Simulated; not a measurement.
# Co8N4, a composed functional: a self-consistent calculation at fixed positions

Program: an electronic-structure code (development build), plane waves with its own PAW datasets. The cell is strained, with displaced atoms. It was generated, and needn't be a real material.

## Input

Lengths are in Å, energies in eV and positions fractional. Keys for the starting density, mixing and convergence are left out.

```yaml
crystal:
  lattice:
    - [5.522441, -0.080213, -0.052912]
    - [-0.064733, 4.60768, -0.053604]
    - [-0.040278, -0.050563, 4.283657]
  atoms:
    - { symbol: Co, position: [0.001266, 0.33726, 0.226149] }
    - { symbol: Co, position: [0.490529, 0.280667, 0.253738] }
    - { symbol: Co, position: [0.274388, 0.150117, 0.753059] }
    - { symbol: Co, position: [0.741769, 0.169761, 0.786529] }
    - { symbol: Co, position: [0.011005, 0.666589, 0.76282] }
    - { symbol: Co, position: [0.491348, 0.685659, 0.709583] }
    - { symbol: Co, position: [0.279309, 0.825582, 0.223794] }
    - { symbol: Co, position: [0.744749, 0.83671, 0.251382] }
    - { symbol: "N", position: [0.993721, 0.052785, 0.00227] }
    - { symbol: "N", position: [0.525543, 0.991517, 0.979083] }
    - { symbol: "N", position: [0.250351, 0.507229, 0.491923] }
    - { symbol: "N", position: [0.733687, 0.531369, 0.494315] }
kpoints:
  mp_grid: { grid: [3, 4, 4], shift: [0.5, 0.5, 0.5] }
magnetization:
  spin_polarized: false
scf:
  occupations: { method: gaussian, width: 0.2579 }
  lower_state_search: "off"
hamiltonian:
  pseudopotentials: { kind: paw }
  xc: { exchange: r2scan, correlation: pbe }
basis:
  ecutwfc: 500
```

## Result

- Free energy: -42583.0043 eV per cell, -3548.5837 eV per atom (its zero depends on the PAW datasets)
- Energy extrapolated to zero smearing: -42582.8347 eV per cell
- Valence electrons: 156
- k-points at the start of the run: 24
- Spin: not polarised

Electrons near each atom are the smooth valence density's integral over a sphere (radii in Å: Co 1.39, N 1.02). The spheres may overlap, only waves up to 11 Å⁻¹ are summed, and the values aren't ionic charges.

| Atom | Electrons |
|---|---|
| Co 1 | 17.96 |
| Co 2 | 17.65 |
| Co 3 | 17.51 |
| Co 4 | 18.14 |
| Co 5 | 17.19 |
| Co 6 | 18.22 |
| Co 7 | 17.48 |
| Co 8 | 17.78 |
| N 9 | 5.39 |
| N 10 | 5.63 |
| N 11 | 5.18 |
| N 12 | 5.15 |

Long-wave Fourier components of the smooth valence density, as its integral over the cell times exp(-iG·r), in electrons:

| h k l | d, Å | Re | Im |
|---|---|---|---|
| 1 0 0 | 5.520 | -6.88 | -1.70 |
| 0 1 0 | 4.605 | 6.34 | 0.02 |
| 0 0 1 | 4.282 | 5.15 | -0.44 |
| 1 -1 0 | 3.588 | -10.1 | 2.19 |
| 1 1 0 | 3.487 | -7.26 | 0.58 |
| 1 0 -1 | 3.416 | 5.45 | 1.20 |
| 1 0 1 | 3.352 | 7.81 | 1.51 |
| 0 1 -1 | 3.174 | 18.0 | -5.87 |
| 0 1 1 | 3.099 | 12.9 | -6.63 |
| 2 0 0 | 2.760 | 1.04 | 5.47 |
| 1 -1 1 | 2.758 | -3.69 | -0.52 |
| 1 1 -1 | 2.745 | 1.75 | -3.18 |
| 1 -1 -1 | 2.742 | -11.8 | 0.98 |
| 1 1 1 | 2.665 | 0.45 | 5.70 |

This state isn't known to be the ground state.
